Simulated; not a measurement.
# Hg2Cd4H8Ag, r2SCAN: a self-consistent calculation at fixed positions

Program: an electronic-structure code (development build), plane waves with its own PAW datasets. The cell is a crystal's, with a point defect. It was generated, and needn't be a real material.

## Input

Lengths are in Å, energies in eV and positions fractional. Keys for the starting density, mixing and convergence are left out.

```yaml
crystal:
  lattice:
    - [-0.063392, 4.386774, 4.571403]
    - [4.51712, -0.31118, 4.819192]
    - [4.3295, 4.446943, -0.12356]
  atoms:
    - { symbol: Hg, position: [0.374783, 0.375136, 0.373958] }
    - { symbol: Hg, position: [0.626408, 0.624613, 0.625898] }
    - { symbol: Cd, position: [0.004488, 0.00146, 0.001464] }
    - { symbol: Cd, position: [0.504299, 0.000285, 0.99275] }
    - { symbol: Cd, position: [0.001117, 0.001863, 0.496454] }
    - { symbol: Cd, position: [0.999217, 0.499291, 0.000974] }
    - { symbol: H, position: [0.233387, 0.231611, 0.22248] }
    - { symbol: H, position: [0.194162, 0.766861, 0.770909] }
    - { symbol: H, position: [0.224443, 0.228528, 0.815308] }
    - { symbol: H, position: [0.768444, 0.189944, 0.771242] }
    - { symbol: H, position: [0.807747, 0.235446, 0.222485] }
    - { symbol: H, position: [0.768303, 0.770844, 0.771719] }
    - { symbol: H, position: [0.230028, 0.810385, 0.228776] }
    - { symbol: H, position: [0.762979, 0.778767, 0.191399] }
    - { symbol: Ag, position: [0.003184, 0.616747, 0.252494] }
kpoints:
  mp_grid: { grid: [4, 3, 4], shift: [0.5, 0.5, 0.5] }
magnetization:
  spin_polarized: false
scf:
  occupations: { method: fermi_dirac }
  lower_state_search: "off"
hamiltonian:
  pseudopotentials: { kind: paw }
  xc: r2scan
total_charge: -1
basis:
  ecutwfc: 500
```

## Result

- Free energy: -68434.8162 eV per cell, -4562.3211 eV per atom (its zero depends on the PAW datasets)
- Energy extrapolated to zero smearing: -68434.7667 eV per cell
- Valence electrons: 148
- k-points at the start of the run: 24
- Spin: not polarised

Electrons near each atom are the smooth valence density's integral over a sphere (radii in Å: Hg 1.40, Cd 1.40, H 0.66, Ag 1.40). The spheres may overlap, only waves up to 11 Å⁻¹ are summed, and the values aren't ionic charges.

| Atom | Electrons |
|---|---|
| Hg 1 | 18.79 |
| Hg 2 | 18.77 |
| Cd 3 | 19.01 |
| Cd 4 | 18.84 |
| Cd 5 | 18.78 |
| Cd 6 | 19.46 |
| H 7 | 0.63 |
| H 8 | 0.62 |
| H 9 | 0.63 |
| H 10 | 0.62 |
| H 11 | 0.63 |
| H 12 | 0.63 |
| H 13 | 0.63 |
| H 14 | 0.80 |
| Ag 15 | 19.48 |

Long-wave Fourier components of the smooth valence density, as its integral over the cell times exp(-iG·r), in electrons:

| h k l | d, Å | Re | Im |
|---|---|---|---|
| 0 1 0 | 5.584 | -0.47 | 10.6 |
| 0 0 1 | 5.281 | 11.9 | -16.3 |
| 1 0 0 | 5.212 | 28.2 | -0.30 |
| 1 1 1 | 5.106 | -0.27 | 10.5 |
| 1 1 0 | 4.745 | -11.7 | 10.2 |
| 1 0 1 | 4.557 | -0.95 | -16.8 |
| 0 1 1 | 4.449 | 10.5 | 11.5 |
| 0 1 -1 | 3.423 | 19.2 | -10.8 |
| 1 2 1 | 3.284 | -40.8 | -1.63 |
| 1 -1 0 | 3.273 | 17.1 | -8.67 |
| 1 0 -1 | 3.208 | 27.0 | 14.3 |
| 2 1 1 | 3.165 | -17.3 | 8.13 |
| 1 1 2 | 3.101 | -17.1 | -10.3 |
| 1 2 0 | 2.934 | 44.4 | -12.8 |

This state isn't known to be the ground state.
